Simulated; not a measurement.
# Sb4Cu2Pr2, PBE: a self-consistent calculation at fixed positions

Program: an electronic-structure code (development build), plane waves with its own PAW datasets. The cell is strained, with displaced atoms. It was generated, and needn't be a real material.

## Input

Lengths are in Å, energies in eV and positions fractional. Keys for the starting density, mixing and convergence are left out.

```yaml
crystal:
  lattice:
    - [4.226331, 0.005371, -0.013076]
    - [0.005371, 4.272269, -0.016519]
    - [-0.030869, -0.038995, 9.960042]
  atoms:
    - { symbol: Sb, position: [0.328489, 0.225102, 0.652211] }
    - { symbol: Sb, position: [0.720309, 0.72431, 0.362484] }
    - { symbol: Cu, position: [0.719943, 0.225373, 0.001558] }
    - { symbol: Cu, position: [0.280229, 0.761832, 0.987863] }
    - { symbol: Pr, position: [0.262681, 0.252962, 0.243092] }
    - { symbol: Pr, position: [0.749647, 0.738564, 0.762392] }
    - { symbol: Sb, position: [0.772201, 0.275705, 0.515724] }
    - { symbol: Sb, position: [0.242211, 0.704553, 0.514188] }
kpoints:
  mp_grid: { grid: [4, 4, 2], shift: [0.5, 0.5, 0.0] }
magnetization:
  spin_polarized: false
scf:
  occupations: { method: fermi_dirac }
  lower_state_search: "off"
hamiltonian:
  pseudopotentials: { kind: paw }
  xc: pbe
basis:
  ecutwfc: 420
```

## Result

- Free energy: -53046.1779 eV per cell, -6630.7722 eV per atom (its zero depends on the PAW datasets)
- Energy extrapolated to zero smearing: -53045.7180 eV per cell
- Valence electrons: 124
- k-points at the start of the run: 16
- Spin: not polarised

Electrons near each atom are the smooth valence density's integral over a sphere (radii in Å: Sb 1.40, Cu 1.40, Pr 1.40). The spheres may overlap, only waves up to 11 Å⁻¹ are summed, and the values aren't ionic charges.

| Atom | Electrons |
|---|---|
| Sb 1 | 13.83 |
| Sb 2 | 13.68 |
| Cu 3 | 18.20 |
| Cu 4 | 18.20 |
| Pr 5 | 10.48 |
| Pr 6 | 10.57 |
| Sb 7 | 13.91 |
| Sb 8 | 13.81 |

Long-wave Fourier components of the smooth valence density, as its integral over the cell times exp(-iG·r), in electrons:

| h k l | d, Å | Re | Im |
|---|---|---|---|
| 0 0 1 | 9.960 | -7.07 | 4.67 |
| 0 0 2 | 4.980 | 33.4 | -1.04 |
| 0 1 0 | 4.272 | -2.02 | -0.14 |
| 1 0 0 | 4.226 | -12.2 | 1.14 |
| 0 1 -1 | 3.937 | 8.32 | -2.06 |
| 0 1 1 | 3.915 | 8.77 | 1.79 |
| 1 0 -1 | 3.899 | -5.73 | 1.07 |
| 1 0 1 | 3.882 | -2.02 | -3.06 |
| 0 0 3 | 3.320 | 27.0 | 6.03 |
| 0 1 -2 | 3.255 | 21.8 | 3.51 |
| 1 0 -2 | 3.232 | 14.0 | -0.39 |
| 0 1 2 | 3.230 | -22.4 | -0.59 |
| 1 0 2 | 3.212 | -16.9 | 3.16 |
| 1 1 0 | 3.008 | 16.7 | 1.43 |

This state isn't known to be the ground state.
